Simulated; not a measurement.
# F2S2Ho2, PBE: a self-consistent calculation at fixed positions

Program: an electronic-structure code (development build), plane waves with its own PAW datasets. The cell is strained, with displaced atoms. It was generated, and needn't be a real material.

## Input

Lengths are in Å, energies in eV and positions fractional. Keys for the starting density, mixing and convergence are left out.

```yaml
crystal:
  lattice:
    - [3.808481, -0.049864, 0.018432]
    - [-0.049864, 3.839288, 0.007714]
    - [0.033385, 0.013973, 7.008252]
  atoms:
    - { symbol: F, position: [0.74871, 0.248146, 0.003472] }
    - { symbol: F, position: [0.244217, 0.75036, 0.998043] }
    - { symbol: S, position: [0.257573, 0.25236, 0.640235] }
    - { symbol: S, position: [0.752296, 0.752383, 0.358052] }
    - { symbol: Ho, position: [0.255672, 0.249317, 0.230125] }
    - { symbol: Ho, position: [0.759352, 0.74301, 0.768209] }
kpoints:
  mp_grid: { grid: [5, 5, 3], shift: [0.0, 0.0, 0.0] }
magnetization:
  spin_polarized: false
scf:
  occupations: { method: fermi_dirac, width: 0.0575 }
  lower_state_search: "off"
hamiltonian:
  pseudopotentials: { kind: paw }
  xc: pbe
basis:
  ecutwfc: 420
```

## Result

- Free energy: -26064.7870 eV per cell, -4344.1312 eV per atom (its zero depends on the PAW datasets)
- Energy extrapolated to zero smearing: -26064.4595 eV per cell
- Valence electrons: 68
- k-points at the start of the run: 38
- Spin: not polarised

Electrons near each atom are the smooth valence density's integral over a sphere (radii in Å: F 0.96, S 1.32, Ho 1.40). The spheres may overlap, only waves up to 11 Å⁻¹ are summed, and the values aren't ionic charges.

| Atom | Electrons |
|---|---|
| F 1 | 6.71 |
| F 2 | 6.71 |
| S 3 | 5.33 |
| S 4 | 5.33 |
| Ho 5 | 18.81 |
| Ho 6 | 18.81 |

Long-wave Fourier components of the smooth valence density, as its integral over the cell times exp(-iG·r), in electrons:

| h k l | d, Å | Re | Im |
|---|---|---|---|
| 0 0 1 | 7.008 | 11.3 | -0.08 |
| 0 1 0 | 3.838 | -0.53 | -0.01 |
| 1 0 0 | 3.807 | 0.41 | -0.01 |
| 0 0 2 | 3.504 | -18.5 | -0.43 |
| 0 1 1 | 3.372 | -24.1 | -0.90 |
| 0 1 -1 | 3.361 | 24.1 | 0.65 |
| 1 0 1 | 3.359 | -23.4 | 1.09 |
| 1 0 -1 | 3.332 | 23.8 | -1.33 |
| 1 -1 0 | 2.739 | 19.3 | -2.06 |
| 1 1 0 | 2.668 | -18.8 | 1.05 |
| 0 1 2 | 2.593 | -9.35 | -0.16 |
| 1 0 2 | 2.591 | -9.29 | 0.30 |
| 0 1 -2 | 2.582 | 10.4 | -0.01 |
| 1 0 -2 | 2.566 | 8.92 | -0.47 |

This state isn't known to be the ground state.
